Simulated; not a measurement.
# S2LuRb, PBE: a self-consistent calculation at fixed positions

Program: an electronic-structure code (development build), plane waves with its own PAW datasets. The cell is disordered. It was generated, and needn't be a real material.

## Input

Lengths are in Å, energies in eV and positions fractional. Keys for the starting density, mixing and convergence are left out.

```yaml
crystal:
  lattice:
    - [4.621262, -0.357228, -1.020626]
    - [0.323927, 5.21031, -0.172198]
    - [0.555192, 0.842829, 4.881068]
  atoms:
    - { symbol: S, position: [0.89501, 0.566849, 0.270137] }
    - { symbol: S, position: [0.601146, 0.491935, 0.859573] }
    - { symbol: Lu, position: [0.114668, 0.1967, 0.970887] }
    - { symbol: Rb, position: [0.619065, 0.009011, 0.495205] }
kpoints:
  mp_grid: { grid: [4, 4, 4], shift: [0.5, 0.0, 0.0] }
magnetization:
  spin_polarized: false
scf:
  occupations: { method: fermi_dirac, width: 0.0611 }
  lower_state_search: "off"
hamiltonian:
  pseudopotentials: { kind: paw }
  xc: pbe
basis:
  ecutwfc: 420
```

## Result

- Free energy: -19804.8071 eV per cell, -4951.2018 eV per atom (its zero depends on the PAW datasets)
- Energy extrapolated to zero smearing: -19804.7934 eV per cell
- Valence electrons: 46
- k-points at the start of the run: 32
- Spin: not polarised

Electrons near each atom are the smooth valence density's integral over a sphere (radii in Å: S 1.32, Lu 1.40, Rb 1.40). The spheres may overlap, only waves up to 11 Å⁻¹ are summed, and the values aren't ionic charges.

| Atom | Electrons |
|---|---|
| S 1 | 5.16 |
| S 2 | 5.23 |
| Lu 3 | 22.67 |
| Rb 4 | 7.52 |

Long-wave Fourier components of the smooth valence density, as its integral over the cell times exp(-iG·r), in electrons:

| h k l | d, Å | Re | Im |
|---|---|---|---|
| 0 1 0 | 5.169 | 4.61 | -18.9 |
| 0 0 1 | 4.900 | 16.4 | 2.62 |
| 1 0 0 | 4.715 | 11.0 | -4.21 |
| 0 1 1 | 3.842 | 3.90 | -16.4 |
| 1 0 -1 | 3.611 | 12.7 | -12.5 |
| 1 1 0 | 3.499 | -10.8 | -16.1 |
| 1 -1 0 | 3.468 | 13.2 | 7.35 |
| 0 1 -1 | 3.326 | -5.02 | -18.1 |
| 1 0 1 | 3.218 | 17.2 | -15.4 |
| 1 -1 -1 | 3.108 | 22.3 | -0.92 |
| 1 1 1 | 2.864 | 1.48 | -15.8 |
| 1 1 -1 | 2.832 | -5.26 | -21.2 |
| 1 -1 1 | 2.616 | 15.1 | 9.56 |
| 0 2 0 | 2.584 | -6.04 | -11.2 |

This state isn't known to be the ground state.
